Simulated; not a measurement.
# Sn3PrGe, LDA: a self-consistent calculation at fixed positions

Program: an electronic-structure code (development build), plane waves with its own PAW datasets. The cell is a crystal's, with a point defect. It was generated, and needn't be a real material.

## Input

Lengths are in Å, energies in eV and positions fractional. Keys for the starting density, mixing and convergence are left out.

```yaml
crystal:
  lattice:
    - [5.102547, 0.031919, -0.00205]
    - [0.031919, 4.979565, 0.231258]
    - [-0.00205, 0.231258, 4.964553]
  atoms:
    - { symbol: Sn, position: [0.004336, 0.546476, 0.517001] }
    - { symbol: Sn, position: [0.480316, 0.955928, 0.457611] }
    - { symbol: Sn, position: [0.464773, 0.531776, 0.000275] }
    - { symbol: Pr, position: [0.945283, 0.98723, 0.011418] }
    - { symbol: Ge, position: [0.50122, 0.388211, 0.528614] }
kpoints:
  mp_grid: { grid: [4, 4, 4], shift: [0.5, 0.5, 0.5] }
magnetization:
  spin_polarized: false
scf:
  occupations: { method: cold, width: 0.257 }
  lower_state_search: "off"
hamiltonian:
  pseudopotentials: { kind: paw }
  xc: lda
basis:
  ecutwfc: 420
```

## Result

- Free energy: -28604.6313 eV per cell, -5720.9263 eV per atom (its zero depends on the PAW datasets)
- Energy extrapolated to zero smearing: -28604.5673 eV per cell
- Valence electrons: 69
- k-points at the start of the run: 32
- Spin: not polarised

Electrons near each atom are the smooth valence density's integral over a sphere (radii in Å: Sn 1.40, Pr 1.40, Ge 1.40). The spheres may overlap, only waves up to 11 Å⁻¹ are summed, and the values aren't ionic charges.

| Atom | Electrons |
|---|---|
| Sn 1 | 12.36 |
| Sn 2 | 12.55 |
| Sn 3 | 12.39 |
| Pr 4 | 10.40 |
| Ge 5 | 13.50 |

Long-wave Fourier components of the smooth valence density, as its integral over the cell times exp(-iG·r), in electrons:

| h k l | d, Å | Re | Im |
|---|---|---|---|
| 1 0 0 | 5.102 | -14.2 | -0.93 |
| 0 1 0 | 4.963 | -10.9 | 1.58 |
| 0 0 1 | 4.949 | -13.3 | -0.32 |
| 0 1 1 | 3.679 | 7.75 | -1.26 |
| 1 1 0 | 3.580 | 6.25 | 9.24 |
| 1 0 -1 | 3.555 | 7.55 | 0.49 |
| 1 0 1 | 3.549 | 7.30 | 2.63 |
| 1 -1 0 | 3.535 | 4.90 | -2.39 |
| 0 1 -1 | 3.352 | 3.86 | 9.06 |
| 1 1 1 | 2.996 | 18.8 | -1.01 |
| 1 -1 -1 | 2.973 | 19.2 | 9.70 |
| 1 1 -1 | 2.814 | 21.3 | -5.20 |
| 1 -1 1 | 2.789 | 21.1 | 13.4 |
| 2 0 0 | 2.551 | 32.2 | 6.92 |

This state isn't known to be the ground state.
